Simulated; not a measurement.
# Ba2Mn2Cl2, PBE with spin-orbit coupling: a self-consistent calculation at fixed positions

Program: an electronic-structure code (development build), plane waves with its own PAW datasets. The cell is a known structure type with other elements put in, at an estimated volume. It was generated, and needn't be a real material.

## Input

Lengths are in Å, energies in eV and positions fractional. Keys for the starting density, mixing and convergence are left out.

```yaml
crystal:
  lattice:
    - [4.5387644, 0.0, 0.0]
    - [0.0, 4.5387644, 0.0]
    - [0.0, 0.0, 7.41565025]
  atoms:
    - { symbol: Ba, position: [0.0, 0.5, 0.215] }
    - { symbol: Ba, position: [0.5, 0.0, 0.785] }
    - { symbol: Mn, position: [0.0, 0.0, 0.0], spin: 4.5, spin_axis: [1.0, 0.0, 0.0] }
    - { symbol: Mn, position: [0.5, 0.5, 0.0], spin: 4.5, spin_axis: [1.0, 0.0, 0.0] }
    - { symbol: Cl, position: [0.0, 0.5, 0.65] }
    - { symbol: Cl, position: [0.5, 0.0, 0.35] }
kpoints:
  mp_grid: { grid: [4, 4, 3], shift: [0.5, 0.5, 0.5] }
magnetization:
  noncollinear: true
  spin_orbit: true
scf:
  occupations: { method: fermi_dirac }
hamiltonian:
  pseudopotentials: { kind: paw_fr }
  xc: pbe
basis:
  ecutwfc: 420
```

## Result

- Free energy: -21865.2992 eV per cell, -3644.2165 eV per atom (its zero depends on the PAW datasets)
- Energy extrapolated to zero smearing: -21865.2156 eV per cell
- Valence electrons: 64
- k-points at the start of the run: 8
- Spin: spinor wavefunctions
- Total spin moment of the cell: about (7.5, 0.0, 0.0) μB

Electrons near each atom are the smooth valence density's integral over a sphere (radii in Å: Ba 1.40, Mn 1.40, Cl 1.28). The spheres may overlap, only waves up to 11 Å⁻¹ are summed, and the values aren't ionic charges. The spin moments are the program's own, under a smooth weight round each atom that overlaps its neighbours', so an atom can show some of a neighbour's spin and they needn't add up to the total.

| Atom | Electrons | Spin moment (x, y, z), μB |
|---|---|---|
| Ba 1 | 7.56 | 0.08, 0.00, 0.00 |
| Ba 2 | 7.56 | 0.08, 0.00, 0.00 |
| Mn 3 | 14.30 | 3.17, 0.00, 0.00 |
| Mn 4 | 14.30 | 3.17, 0.00, 0.00 |
| Cl 5 | 6.19 | 0.04, 0.00, 0.00 |
| Cl 6 | 6.19 | 0.04, 0.00, 0.00 |

Long-wave Fourier components of the smooth valence density, as its integral over the cell times exp(-iG·r), in electrons:

| h k l | d, Å | Re | Im |
|---|---|---|---|
| 0 0 1 | 7.416 | 24.2 | 0.00 |
| 0 1 1 | 3.871 | 0.00 | 2.17 |
| 0 1 -1 | 3.871 | 0.00 | -2.17 |
| 1 0 1 | 3.871 | 0.00 | -2.17 |
| 1 0 -1 | 3.871 | 0.00 | 2.17 |
| 0 0 2 | 3.708 | 12.1 | 0.00 |
| 1 1 0 | 3.209 | 6.10 | 0.00 |
| 1 -1 0 | 3.209 | 6.10 | 0.00 |
| 1 1 1 | 2.945 | 23.2 | 0.00 |
| 1 1 -1 | 2.945 | 23.2 | 0.00 |
| 1 -1 1 | 2.945 | 23.2 | 0.00 |
| 1 -1 -1 | 2.945 | 23.2 | 0.00 |
| 0 1 2 | 2.872 | 0.00 | 8.94 |
| 0 1 -2 | 2.872 | 0.00 | -8.94 |

This state isn't known to be the ground state.
